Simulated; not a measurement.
# SnLuAu, a composed functional: a self-consistent calculation at fixed positions

Program: an electronic-structure code (development build), plane waves with its own PAW datasets. The cell is strained, with displaced atoms. It was generated, and needn't be a real material.

## Input

Lengths are in Å, energies in eV and positions fractional. Keys for the starting density, mixing and convergence are left out.

```yaml
crystal:
  lattice:
    - [0.046315, 3.240709, 3.339847]
    - [3.294403, 0.042867, 3.343294]
    - [3.320423, 3.270175, 0.016848]
  atoms:
    - { symbol: Sn, position: [0.012808, 0.958989, 0.01659] }
    - { symbol: Lu, position: [0.494923, 0.491403, 0.494432] }
    - { symbol: Au, position: [0.254254, 0.253458, 0.279503] }
kpoints:
  mp_grid: { grid: [5, 5, 5], shift: [0.5, 0.0, 0.5] }
magnetization:
  spin_polarized: false
scf:
  occupations: { method: fermi_dirac, width: 0.036 }
  lower_state_search: "off"
hamiltonian:
  pseudopotentials: { kind: paw }
  xc: { exchange: r2scan, correlation: pbe }
basis:
  ecutwfc: 500
```

## Result

- Free energy: -33943.7205 eV per cell, -11314.5735 eV per atom (its zero depends on the PAW datasets)
- Energy extrapolated to zero smearing: -33943.7199 eV per cell
- Valence electrons: 58
- k-points at the start of the run: 63
- Spin: not polarised

Electrons near each atom are the smooth valence density's integral over a sphere (radii in Å: Sn 1.40, Lu 1.40, Au 1.40). The spheres may overlap, only waves up to 11 Å⁻¹ are summed, and the values aren't ionic charges.

| Atom | Electrons |
|---|---|
| Sn 1 | 12.36 |
| Lu 2 | 22.89 |
| Au 3 | 18.14 |

Long-wave Fourier components of the smooth valence density, as the integral over the cell of the density times exp(-iG·r), in electrons:

| h k l | d, Å | Re | Im |
|---|---|---|---|
| 1 1 1 | 3.832 | -6.18 | 12.0 |
| 0 0 1 | 3.806 | -12.2 | -15.4 |
| 0 1 0 | 3.765 | -10.1 | -12.4 |
| 1 0 0 | 3.760 | -9.93 | -15.3 |
| 1 1 0 | 3.333 | 14.1 | 3.74 |
| 0 1 1 | 3.284 | 14.3 | 5.54 |
| 1 0 1 | 3.233 | 14.2 | 2.23 |
| 1 2 1 | 2.346 | 28.8 | 2.30 |
| 1 0 -1 | 2.332 | 29.5 | 1.51 |
| 1 1 2 | 2.330 | 28.6 | -1.56 |
| 2 1 1 | 2.325 | 29.0 | -0.13 |
| 0 1 -1 | 2.316 | 28.8 | 3.91 |
| 1 -1 0 | 2.279 | 28.5 | -2.38 |
| 2 2 1 | 2.011 | -9.29 | -7.99 |

This state isn't known to be the ground state.
